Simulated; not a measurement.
# As4Ti4, PBE: a self-consistent calculation at fixed positions

Program: an electronic-structure code (development build), plane waves with its own PAW datasets. The cell is strained, with displaced atoms. It was generated, and needn't be a real material.

## Input

Lengths are in Å, energies in eV and positions fractional. Keys for the starting density, mixing and convergence are left out.

```yaml
crystal:
  lattice:
    - [1.785246, 3.177295, -0.035795]
    - [-1.826402, 3.201056, -0.010462]
    - [-0.08537, -0.089997, 12.23019]
  atoms:
    - { symbol: As, position: [0.995737, 0.992122, 0.996797] }
    - { symbol: As, position: [0.018096, 0.997381, 0.499108] }
    - { symbol: As, position: [0.312661, 0.338415, 0.749768] }
    - { symbol: As, position: [0.654585, 0.659539, 0.250861] }
    - { symbol: Ti, position: [0.361034, 0.308198, 0.128827] }
    - { symbol: Ti, position: [0.657542, 0.660355, 0.62573] }
    - { symbol: Ti, position: [0.325169, 0.342239, 0.381494] }
    - { symbol: Ti, position: [0.684277, 0.668743, 0.870783] }
kpoints:
  mp_grid: { grid: [6, 6, 2], shift: [0.0, 0.0, 0.0] }
magnetization:
  spin_polarized: false
scf:
  occupations: { method: gaussian, width: 0.2196 }
hamiltonian:
  pseudopotentials: { kind: paw }
  xc: pbe
basis:
  ecutwfc: 420
```

## Result

- Free energy: -29430.2239 eV per cell, -3678.7780 eV per atom (its zero depends on the PAW datasets)
- Energy extrapolated to zero smearing: -29430.1597 eV per cell
- Valence electrons: 108
- k-points at the start of the run: 40
- Spin: not polarised

Electrons near each atom are the smooth valence density's integral over a sphere (radii in Å: As 1.40, Ti 1.40). The spheres may overlap, only waves up to 11 Å⁻¹ are summed, and the values aren't ionic charges.

| Atom | Electrons |
|---|---|
| As 1 | 14.33 |
| As 2 | 14.43 |
| As 3 | 14.41 |
| As 4 | 14.35 |
| Ti 5 | 10.93 |
| Ti 6 | 10.98 |
| Ti 7 | 10.98 |
| Ti 8 | 11.00 |

Long-wave Fourier components of the smooth valence density, as its integral over the cell times exp(-iG·r), in electrons:

| h k l | d, Å | Re | Im |
|---|---|---|---|
| 0 0 1 | 12.228 | -0.81 | 0.61 |
| 0 0 2 | 6.114 | -0.36 | 0.77 |
| 0 0 3 | 4.076 | -1.42 | -0.35 |
| 1 1 0 | 3.189 | -4.58 | -1.09 |
| 0 1 0 | 3.160 | -4.88 | 0.23 |
| 1 0 0 | 3.125 | -4.56 | -1.19 |
| 1 1 -1 | 3.097 | -1.10 | 4.42 |
| 1 1 1 | 3.075 | -0.27 | 0.09 |
| 0 1 1 | 3.063 | 0.42 | -0.39 |
| 0 0 4 | 3.057 | 11.6 | 2.18 |
| 0 1 -1 | 3.056 | 2.54 | 0.66 |
| 1 0 -1 | 3.042 | 0.12 | -0.02 |
| 1 0 1 | 3.013 | 0.12 | 5.31 |
| 1 1 -2 | 2.845 | 29.7 | 2.33 |

This state isn't known to be the ground state.
